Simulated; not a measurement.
# InLu3N, PBE: a self-consistent calculation at fixed positions

Program: an electronic-structure code (development build), plane waves with its own PAW datasets. The cell matches entry 1533904 of the Crystallography Open Database, at 1.001 times its volume per atom.

## Input

Lengths are in Å, energies in eV and positions fractional. Keys for the starting density, mixing and convergence are left out.

```yaml
crystal:
  lattice:
    - [4.673187, 0.0, 0.0]
    - [0.0, 4.673187, 0.0]
    - [0.0, 0.0, 4.673187]
  atoms:
    - { symbol: In, position: [0.0, 0.0, 0.0] }
    - { symbol: Lu, position: [0.5, 0.5, 0.0] }
    - { symbol: Lu, position: [0.0, 0.5, 0.5] }
    - { symbol: Lu, position: [0.5, 0.0, 0.5] }
    - { symbol: "N", position: [0.5, 0.5, 0.5] }
kpoints:
  mp_grid: { grid: [4, 4, 4], shift: [0.5, 0.5, 0.5] }
magnetization:
  spin_polarized: false
scf:
  occupations: { method: gaussian, width: 0.2064 }
  lower_state_search: "off"
hamiltonian:
  pseudopotentials: { kind: paw }
  xc: pbe
basis:
  ecutwfc: 420
```

## Result

- Free energy: -50183.9237 eV per cell, -10036.7847 eV per atom (its zero depends on the PAW datasets)
- Energy extrapolated to zero smearing: -50183.8860 eV per cell
- Valence electrons: 93
- k-points at the start of the run: 4
- Spin: not polarised

Electrons near each atom are the smooth valence density's integral over a sphere (radii in Å: In 1.40, Lu 1.40, N 1.02). The spheres may overlap, only waves up to 11 Å⁻¹ are summed, and the values aren't ionic charges.

| Atom | Electrons |
|---|---|
| In 1 | 11.57 |
| Lu 2 | 22.99 |
| Lu 3 | 22.99 |
| Lu 4 | 22.99 |
| N 5 | 4.92 |

Long-wave Fourier components of the smooth valence density, as its integral over the cell times exp(-iG·r), in electrons:

| h k l | d, Å | Re | Im |
|---|---|---|---|
| 0 0 1 | 4.673 | -15.0 | 0.00 |
| 0 1 0 | 4.673 | -15.0 | 0.00 |
| 1 0 0 | 4.673 | -15.0 | 0.00 |
| 0 1 1 | 3.304 | -6.15 | 0.00 |
| 0 1 -1 | 3.304 | -6.15 | 0.00 |
| 1 0 1 | 3.304 | -6.15 | 0.00 |
| 1 0 -1 | 3.304 | -6.15 | 0.00 |
| 1 1 0 | 3.304 | -6.15 | 0.00 |
| 1 -1 0 | 3.304 | -6.15 | 0.00 |
| 1 1 1 | 2.698 | 51.9 | 0.00 |
| 1 1 -1 | 2.698 | 51.9 | 0.00 |
| 1 -1 1 | 2.698 | 51.9 | 0.00 |
| 1 -1 -1 | 2.698 | 51.9 | 0.00 |
| 0 0 2 | 2.337 | 51.9 | 0.00 |

This state isn't known to be the ground state.
